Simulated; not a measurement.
# Ba3Te5Zn3, r2SCAN: a self-consistent calculation at fixed positions

Program: an electronic-structure code (development build), plane waves with its own PAW datasets. The cell is a crystal's, with a point defect. It was generated, and needn't be a real material.

## Input

Lengths are in Å, energies in eV and positions fractional. Keys for the starting density, mixing and convergence are left out.

```yaml
crystal:
  lattice:
    - [7.048132, -0.22371, -0.124007]
    - [-3.717805, 6.252233, 0.0846]
    - [-0.141873, 0.029851, 8.290314]
  atoms:
    - { symbol: Ba, position: [0.338286, 0.997472, 0.33609] }
    - { symbol: Ba, position: [0.998943, 0.344702, 0.669304] }
    - { symbol: Ba, position: [0.654728, 0.651672, 0.002752] }
    - { symbol: Te, position: [0.697494, 0.113338, 0.042304] }
    - { symbol: Te, position: [0.422931, 0.308406, 0.711543] }
    - { symbol: Te, position: [0.120061, 0.703862, 0.957662] }
    - { symbol: Te, position: [0.581736, 0.880891, 0.629195] }
    - { symbol: Te, position: [0.30546, 0.416672, 0.294682] }
    - { symbol: Zn, position: [0.418226, 0.002549, 0.833495] }
    - { symbol: Zn, position: [0.00409, 0.419737, 0.164825] }
    - { symbol: Zn, position: [0.585353, 0.579651, 0.501913] }
kpoints:
  mp_grid: { grid: [3, 3, 2], shift: [0.0, 0.5, 0.5] }
magnetization:
  spin_polarized: false
scf:
  occupations: { method: fermi_dirac }
  lower_state_search: "off"
hamiltonian:
  pseudopotentials: { kind: paw }
  xc: r2scan
basis:
  ecutwfc: 500
```

## Result

- Free energy: -62851.9833 eV per cell, -5713.8167 eV per atom (its zero depends on the PAW datasets)
- Energy extrapolated to zero smearing: -62851.9674 eV per cell
- Valence electrons: 146
- k-points at the start of the run: 9
- Spin: not polarised

Electrons near each atom are the smooth valence density's integral over a sphere (radii in Å: Ba 1.40, Te 1.40, Zn 1.40). The spheres may overlap, only waves up to 11 Å⁻¹ are summed, and the values aren't ionic charges.

| Atom | Electrons |
|---|---|
| Ba 1 | 7.37 |
| Ba 2 | 7.41 |
| Ba 3 | 7.42 |
| Te 4 | 14.46 |
| Te 5 | 14.44 |
| Te 6 | 14.47 |
| Te 7 | 14.41 |
| Te 8 | 14.44 |
| Zn 9 | 11.92 |
| Zn 10 | 11.68 |
| Zn 11 | 11.59 |

Long-wave Fourier components of the smooth valence density, as its integral over the cell times exp(-iG·r), in electrons:

| h k l | d, Å | Re | Im |
|---|---|---|---|
| 0 0 1 | 8.286 | 10.8 | 11.1 |
| 1 -1 0 | 6.275 | -15.8 | 12.4 |
| 0 1 0 | 6.131 | -9.59 | -6.38 |
| 1 0 0 | 5.942 | -31.8 | -9.01 |
| 1 -1 -1 | 5.085 | -44.1 | -5.09 |
| 0 1 1 | 4.942 | 2.21 | 20.2 |
| 1 -1 1 | 4.924 | -22.7 | -11.3 |
| 0 1 -1 | 4.915 | 13.8 | -15.2 |
| 1 0 -1 | 4.890 | 26.6 | 23.2 |
| 1 0 1 | 4.770 | 16.1 | -16.2 |
| 0 0 2 | 4.143 | -0.52 | -11.3 |
| 1 -2 0 | 3.635 | -34.2 | -1.40 |
| 2 -1 0 | 3.517 | -39.0 | 2.48 |
| 1 -1 -2 | 3.512 | -29.5 | -4.25 |

This state isn't known to be the ground state.
